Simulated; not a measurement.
# B2Tb, a composed functional: a self-consistent calculation at fixed positions

Program: an electronic-structure code (development build), plane waves with its own PAW datasets. The cell is a known structure type with other elements put in, at an estimated volume. It was generated, and needn't be a real material.

## Input

Lengths are in Å, energies in eV and positions fractional. Keys for the starting density, mixing and convergence are left out.

```yaml
crystal:
  lattice:
    - [3.560582, 0.0, 0.0]
    - [-1.780291, 3.083558, 0.0]
    - [0.0, 0.0, 3.420033]
  atoms:
    - { symbol: B, position: [0.3333, 0.6667, 0.5] }
    - { symbol: B, position: [0.6666, 0.3333, 0.5] }
    - { symbol: Tb, position: [0.0, 0.0, 0.0] }
kpoints:
  mp_grid: { grid: [6, 6, 5], shift: [0.0, 0.0, 0.5] }
magnetization:
  spin_polarized: false
scf:
  occupations: { method: fermi_dirac }
hamiltonian:
  pseudopotentials: { kind: paw }
  xc: { exchange: r2scan, correlation: pbe }
basis:
  ecutwfc: 500
```

## Result

- Free energy: -10264.2605 eV per cell, -3421.4202 eV per atom (its zero depends on the PAW datasets)
- Energy extrapolated to zero smearing: -10264.2426 eV per cell
- Valence electrons: 25
- k-points at the start of the run: 92 (the crystal's symmetry wasn't imposed)
- Spin: not polarised

Electrons near each atom are the smooth valence density's integral over a sphere (radii in Å: B 1.15, Tb 1.40). The spheres may overlap, only waves up to 11 Å⁻¹ are summed, and the values aren't ionic charges.

| Atom | Electrons |
|---|---|
| B 1 | 2.77 |
| B 2 | 2.77 |
| Tb 3 | 16.97 |

Long-wave Fourier components of the smooth valence density, as its integral over the cell times exp(-iG·r), in electrons:

| h k l | d, Å | Re | Im |
|---|---|---|---|
| 0 0 1 | 3.420 | 9.49 | 0.00 |
| 0 1 0 | 3.084 | 10.3 | 0.00 |
| 1 0 0 | 3.084 | 10.3 | 0.00 |
| 1 -1 0 | 3.084 | 10.3 | 0.00 |
| 0 1 1 | 2.290 | 9.73 | 0.00 |
| 0 1 -1 | 2.290 | 9.74 | 0.00 |
| 1 0 1 | 2.290 | 9.73 | 0.00 |
| 1 0 -1 | 2.290 | 9.74 | 0.00 |
| 1 -1 1 | 2.290 | 9.73 | 0.00 |
| 1 -1 -1 | 2.290 | 9.74 | 0.00 |
| 1 1 0 | 1.780 | 6.79 | 0.00 |
| 1 -2 0 | 1.780 | 6.79 | 0.00 |
| 2 -1 0 | 1.780 | 6.79 | 0.00 |
| 0 0 2 | 1.710 | 6.14 | 0.00 |

This state isn't known to be the ground state.
